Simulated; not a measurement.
# Ni2Ag2O4, PBE +U: a self-consistent calculation at fixed positions

Program: an electronic-structure code (development build), plane waves with its own PAW datasets. The cell matches entry 1509486 of the Crystallography Open Database, at 0.966 times its volume per atom.

## Input

Lengths are in Å, energies in eV and positions fractional. Keys for the starting density, mixing and convergence are left out.

```yaml
crystal:
  lattice:
    - [0.0, 1.6772716, 12.10542835]
    - [2.90510669, 0.0, 0.0]
    - [0.0, -1.67726172, 6.05271418]
  atoms:
    - { symbol: Ni, position: [0.0, 0.5, 0.5] }
    - { symbol: Ni, position: [0.5, 0.0, 0.5] }
    - { symbol: Ag, position: [0.0, 0.0, 0.0] }
    - { symbol: Ag, position: [0.5, 0.5, 0.0] }
    - { symbol: O, position: [0.1155, 0.0, 0.1155] }
    - { symbol: O, position: [0.6155, 0.5, 0.1155] }
    - { symbol: O, position: [0.3845, 0.5, 0.8845] }
    - { symbol: O, position: [0.8845, 0.0, 0.8845] }
kpoints:
  mp_grid: { grid: [4, 6, 7], shift: [0.5, 0.0, 0.0] }
magnetization:
  spin_polarized: true
scf:
  occupations: { method: fermi_dirac, width: 0.0882 }
hamiltonian:
  pseudopotentials: { kind: paw }
  xc: pbe
  hubbard:
    projectors: all-electron-ortho-atomic
    sites: [{ species: Ni, l: d, u: 2.04, j: 0.92 }]
basis:
  ecutwfc: 420
```

## Result

- Free energy: -29124.0023 eV per cell, -3640.5003 eV per atom (its zero depends on the PAW datasets)
- Energy extrapolated to zero smearing: -29123.9569 eV per cell
- Valence electrons: 98
- k-points at the start of the run: 56
- Spin: collinear
- Total spin moment of the cell: about 2.0 μB

Electrons near each atom are the smooth valence density's integral over a sphere (radii in Å: Ni 1.38, Ag 1.40, O 0.95). The spheres may overlap, only waves up to 11 Å⁻¹ are summed, and the values aren't ionic charges. The spin moments are the program's own, from other spheres that don't overlap.

| Atom | Electrons | Spin moment, μB |
|---|---|---|
| Ni 1 | 18.70 | 0.90 |
| Ni 2 | 18.70 | 0.90 |
| Ag 3 | 18.15 | -0.01 |
| Ag 4 | 18.15 | -0.01 |
| O 5 | 5.67 | 0.02 |
| O 6 | 5.67 | 0.02 |
| O 7 | 5.67 | 0.02 |
| O 8 | 5.67 | 0.02 |

Long-wave Fourier components of the smooth valence density, as its integral over the cell times exp(-iG·r), in electrons:

| h k l | d, Å | Re | Im |
|---|---|---|---|
| 2 0 1 | 6.053 | -11.9 | 0.00 |
| 4 0 2 | 3.026 | 46.2 | 0.00 |
| 0 0 1 | 2.492 | 8.59 | 0.00 |
| 1 1 0 | 2.492 | 8.60 | 0.00 |
| 1 -1 0 | 2.492 | 8.60 | 0.00 |
| 2 0 0 | 2.425 | 46.7 | 0.00 |
| 1 1 1 | 2.425 | 46.7 | 0.00 |
| 1 -1 1 | 2.425 | 46.7 | 0.00 |
| 3 1 1 | 2.200 | 28.3 | 0.00 |
| 3 -1 1 | 2.200 | 28.3 | 0.00 |
| 2 0 2 | 2.200 | 28.3 | 0.00 |
| 4 0 1 | 2.068 | -15.0 | 0.00 |
| 3 1 2 | 2.068 | -15.0 | 0.00 |
| 3 -1 2 | 2.068 | -15.0 | 0.00 |

This state isn't known to be the ground state.
